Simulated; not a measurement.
# Ga2Sc2YbS8Na, PBE: a self-consistent calculation at fixed positions

Program: an electronic-structure code (development build), plane waves with its own PAW datasets. The cell is a crystal's, with a point defect. It was generated, and needn't be a real material.

## Input

Lengths are in Å, energies in eV and positions fractional. Keys for the starting density, mixing and convergence are left out.

```yaml
crystal:
  lattice:
    - [3.863132, 6.691157, 2.9e-05]
    - [-3.863176, 6.691183, 8.0e-05]
    - [-4.1e-05, 5.1e-05, 6.188394]
  atoms:
    - { symbol: Ga, position: [0.664687, 0.672614, 0.411427] }
    - { symbol: Ga, position: [0.320807, 0.347225, 0.560659] }
    - { symbol: Sc, position: [0.500521, 0.500162, 0.016264] }
    - { symbol: Sc, position: [0.004812, 0.496539, 0.015772] }
    - { symbol: Yb, position: [0.495289, 0.010974, 0.018164] }
    - { symbol: S, position: [0.655322, 0.685212, 0.768162] }
    - { symbol: S, position: [0.334488, 0.296001, 0.29044] }
    - { symbol: S, position: [0.366106, 0.794336, 0.258524] }
    - { symbol: S, position: [0.837032, 0.342838, 0.232852] }
    - { symbol: S, position: [0.814971, 0.808332, 0.253459] }
    - { symbol: S, position: [0.185938, 0.152268, 0.774248] }
    - { symbol: S, position: [0.165416, 0.633754, 0.773196] }
    - { symbol: S, position: [0.67462, 0.170978, 0.78665] }
    - { symbol: Na, position: [0.001168, 0.009513, 0.47406] }
kpoints:
  mp_grid: { grid: [3, 3, 3], shift: [0.0, 0.0, 0.0] }
magnetization:
  spin_polarized: false
scf:
  occupations: { method: fermi_dirac, width: 0.0111 }
  lower_state_search: "off"
hamiltonian:
  pseudopotentials: { kind: paw }
  xc: pbe
basis:
  ecutwfc: 420
```

## Result

- Free energy: -34349.9519 eV per cell, -2453.5680 eV per atom (its zero depends on the PAW datasets)
- Energy extrapolated to zero smearing: -34349.9483 eV per cell
- Valence electrons: 129
- k-points at the start of the run: 14
- Spin: not polarised

Electrons near each atom are the smooth valence density's integral over a sphere (radii in Å: Ga 1.40, Sc 1.40, Yb 1.40, S 1.32, Na 1.40). The spheres may overlap, only waves up to 11 Å⁻¹ are summed, and the values aren't ionic charges.

| Atom | Electrons |
|---|---|
| Ga 1 | 12.49 |
| Ga 2 | 12.88 |
| Sc 3 | 9.43 |
| Sc 4 | 9.48 |
| Yb 5 | 22.16 |
| S 6 | 5.41 |
| S 7 | 6.19 |
| S 8 | 5.45 |
| S 9 | 5.36 |
| S 10 | 5.50 |
| S 11 | 5.30 |
| S 12 | 5.35 |
| S 13 | 5.25 |
| Na 14 | 8.26 |

Long-wave Fourier components of the smooth valence density, as its integral over the cell times exp(-iG·r), in electrons:

| h k l | d, Å | Re | Im |
|---|---|---|---|
| 0 1 0 | 6.691 | -2.27 | -1.12 |
| 1 1 0 | 6.691 | -28.7 | -0.77 |
| 1 0 0 | 6.691 | -26.5 | -0.85 |
| 0 0 1 | 6.188 | 13.2 | -7.36 |
| 0 1 1 | 4.543 | 14.7 | -1.82 |
| 1 1 1 | 4.543 | -26.6 | 2.64 |
| 1 0 -1 | 4.543 | -27.0 | -0.78 |
| 1 0 1 | 4.543 | -7.89 | 4.73 |
| 0 1 -1 | 4.543 | -2.83 | -0.42 |
| 1 1 -1 | 4.543 | -6.35 | -3.13 |
| 1 2 0 | 3.863 | 8.90 | -1.40 |
| 1 -1 0 | 3.863 | 8.90 | 2.25 |
| 2 1 0 | 3.863 | 31.1 | 1.79 |
| 0 2 0 | 3.346 | 14.8 | -4.48 |

This state isn't known to be the ground state.
